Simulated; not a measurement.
# La4AgO7, r2SCAN with spin-orbit coupling: a self-consistent calculation at fixed positions

Program: an electronic-structure code (development build), plane waves with its own PAW datasets. The cell is a known structure type with other elements put in, at an estimated volume. It was generated, and needn't be a real material.

## Input

Lengths are in Å, energies in eV and positions fractional. Keys for the starting density, mixing and convergence are left out.

```yaml
crystal:
  lattice:
    - [0.0, 4.056219, 0.0]
    - [6.784713, -2.02811, 0.0]
    - [-0.242293, 2.02811, -6.913576]
  atoms:
    - { symbol: La, position: [0.747, 0.34, 0.846] }
    - { symbol: La, position: [0.253, 0.66, 0.154] }
    - { symbol: La, position: [0.5839, 0.7789, 0.6111] }
    - { symbol: La, position: [0.4161, 0.2211, 0.3889] }
    - { symbol: Ag, position: [0.0, 0.0, 0.0] }
    - { symbol: O, position: [0.5, 0.0, 0.0] }
    - { symbol: O, position: [0.3673, 0.4245, 0.6899] }
    - { symbol: O, position: [0.6327, 0.5755, 0.3101] }
    - { symbol: O, position: [0.0875, 0.2876, 0.1126] }
    - { symbol: O, position: [0.9125, 0.7124, 0.8874] }
    - { symbol: O, position: [0.7961, 0.146, 0.5538] }
    - { symbol: O, position: [0.2039, 0.854, 0.4462] }
kpoints:
  mp_grid: { grid: [5, 3, 3], shift: [0.0, 0.0, 0.0] }
magnetization:
  noncollinear: true
  spin_orbit: true
scf:
  occupations: { method: cold, width: 0.2277 }
hamiltonian:
  pseudopotentials: { kind: paw_fr }
  xc: r2scan
total_charge: -1
basis:
  ecutwfc: 500
```

## Result

- Free energy: -36585.0267 eV per cell, -3048.7522 eV per atom (its zero depends on the PAW datasets)
- Energy extrapolated to zero smearing: -36585.0168 eV per cell
- Valence electrons: 106
- k-points at the start of the run: 23
- Spin: spinor wavefunctions, with every site's spin moment under 0.01 μB

Electrons near each atom are the smooth valence density's integral over a sphere (radii in Å: La 1.40, Ag 1.40, O 0.95). The spheres may overlap, only waves up to 11 Å⁻¹ are summed, and the values aren't ionic charges.

| Atom | Electrons |
|---|---|
| La 1 | 8.31 |
| La 2 | 8.31 |
| La 3 | 8.23 |
| La 4 | 8.23 |
| Ag 5 | 18.66 |
| O 6 | 5.75 |
| O 7 | 5.74 |
| O 8 | 5.74 |
| O 9 | 5.68 |
| O 10 | 5.68 |
| O 11 | 5.74 |
| O 12 | 5.74 |

Long-wave Fourier components of the smooth valence density, as its integral over the cell times exp(-iG·r), in electrons:

| h k l | d, Å | Re | Im |
|---|---|---|---|
| 0 0 1 | 6.914 | 13.4 | 0.00 |
| 0 1 0 | 6.781 | 11.0 | 0.00 |
| 0 1 -1 | 4.928 | 8.99 | 0.00 |
| 0 1 1 | 4.758 | 12.1 | 0.00 |
| 1 0 0 | 3.751 | 4.34 | 0.00 |
| 1 -1 1 | 3.751 | 4.34 | 0.00 |
| 1 0 1 | 3.731 | 10.6 | 0.00 |
| 1 -1 0 | 3.731 | 10.6 | 0.00 |
| 0 0 2 | 3.457 | 19.0 | 0.00 |
| 0 2 0 | 3.390 | -0.29 | 0.00 |
| 0 1 -2 | 3.124 | 31.4 | 0.00 |
| 0 2 -1 | 3.087 | 25.2 | 0.00 |
| 0 1 2 | 3.037 | 27.5 | 0.00 |
| 0 2 1 | 3.003 | 6.05 | 0.00 |

This state isn't known to be the ground state.
